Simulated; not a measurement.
# Ga3LaPd2, PBE: a self-consistent calculation at fixed positions

Program: an electronic-structure code (development build), plane waves with its own PAW datasets. The cell is strained, with displaced atoms. It was generated, and needn't be a real material.

## Input

Lengths are in Å, energies in eV and positions fractional. Keys for the starting density, mixing and convergence are left out.

```yaml
crystal:
  lattice:
    - [5.496341, -0.063971, 0.12664]
    - [-2.803571, 4.818799, -0.038434]
    - [0.099468, 0.022571, 4.386159]
  atoms:
    - { symbol: Ga, position: [0.497328, 0.996063, 0.568447] }
    - { symbol: Ga, position: [0.519722, 0.499729, 0.501035] }
    - { symbol: Ga, position: [0.021703, 0.567509, 0.485671] }
    - { symbol: La, position: [0.045183, 0.963302, 0.038176] }
    - { symbol: Pd, position: [0.372526, 0.704051, 0.946642], spin: 1, spin_axis: [-0.77187, 0.41063, -0.48539] }
    - { symbol: Pd, position: [0.686973, 0.328844, 0.997688], spin: 1, spin_axis: [0.33467, -0.79072, 0.5126] }
kpoints:
  mp_grid: { grid: [4, 4, 4], shift: [0.5, 0.0, 0.0] }
magnetization:
  noncollinear: true
  spin_orbit: false
scf:
  occupations: { method: fermi_dirac }
hamiltonian:
  pseudopotentials: { kind: paw }
  xc: pbe
basis:
  ecutwfc: 420
```

## Result

- Free energy: -31547.7416 eV per cell, -5257.9569 eV per atom (its zero depends on the PAW datasets)
- Energy extrapolated to zero smearing: -31547.6990 eV per cell
- Valence electrons: 86
- k-points at the start of the run: 32
- Spin: spinor wavefunctions, with every site's spin moment under 0.01 μB

Electrons near each atom are the smooth valence density's integral over a sphere (radii in Å: Ga 1.40, La 1.40, Pd 1.40). The spheres may overlap, only waves up to 11 Å⁻¹ are summed, and the values aren't ionic charges.

| Atom | Electrons |
|---|---|
| Ga 1 | 12.49 |
| Ga 2 | 12.09 |
| Ga 3 | 12.18 |
| La 4 | 8.27 |
| Pd 5 | 17.55 |
| Pd 6 | 17.36 |

Long-wave Fourier components of the smooth valence density, as its integral over the cell times exp(-iG·r), in electrons:

| h k l | d, Å | Re | Im |
|---|---|---|---|
| 1 -1 0 | 4.812 | -21.4 | -6.60 |
| 0 1 0 | 4.786 | -14.6 | 7.64 |
| 1 0 0 | 4.715 | -20.5 | 0.77 |
| 0 0 1 | 4.383 | 3.52 | 7.04 |
| 1 -1 1 | 3.297 | -5.74 | -4.03 |
| 1 0 1 | 3.284 | 2.41 | -6.82 |
| 0 1 1 | 3.250 | 1.29 | -0.40 |
| 0 1 -1 | 3.214 | 7.73 | -5.15 |
| 1 -1 -1 | 3.186 | 2.73 | 8.26 |
| 1 0 -1 | 3.140 | -2.48 | 10.7 |
| 1 -2 0 | 2.787 | 13.1 | 5.18 |
| 2 -1 0 | 2.745 | 14.8 | -7.25 |
| 1 1 0 | 2.731 | 16.2 | -3.06 |
| 2 -2 0 | 2.406 | 16.6 | 1.21 |

This state isn't known to be the ground state.
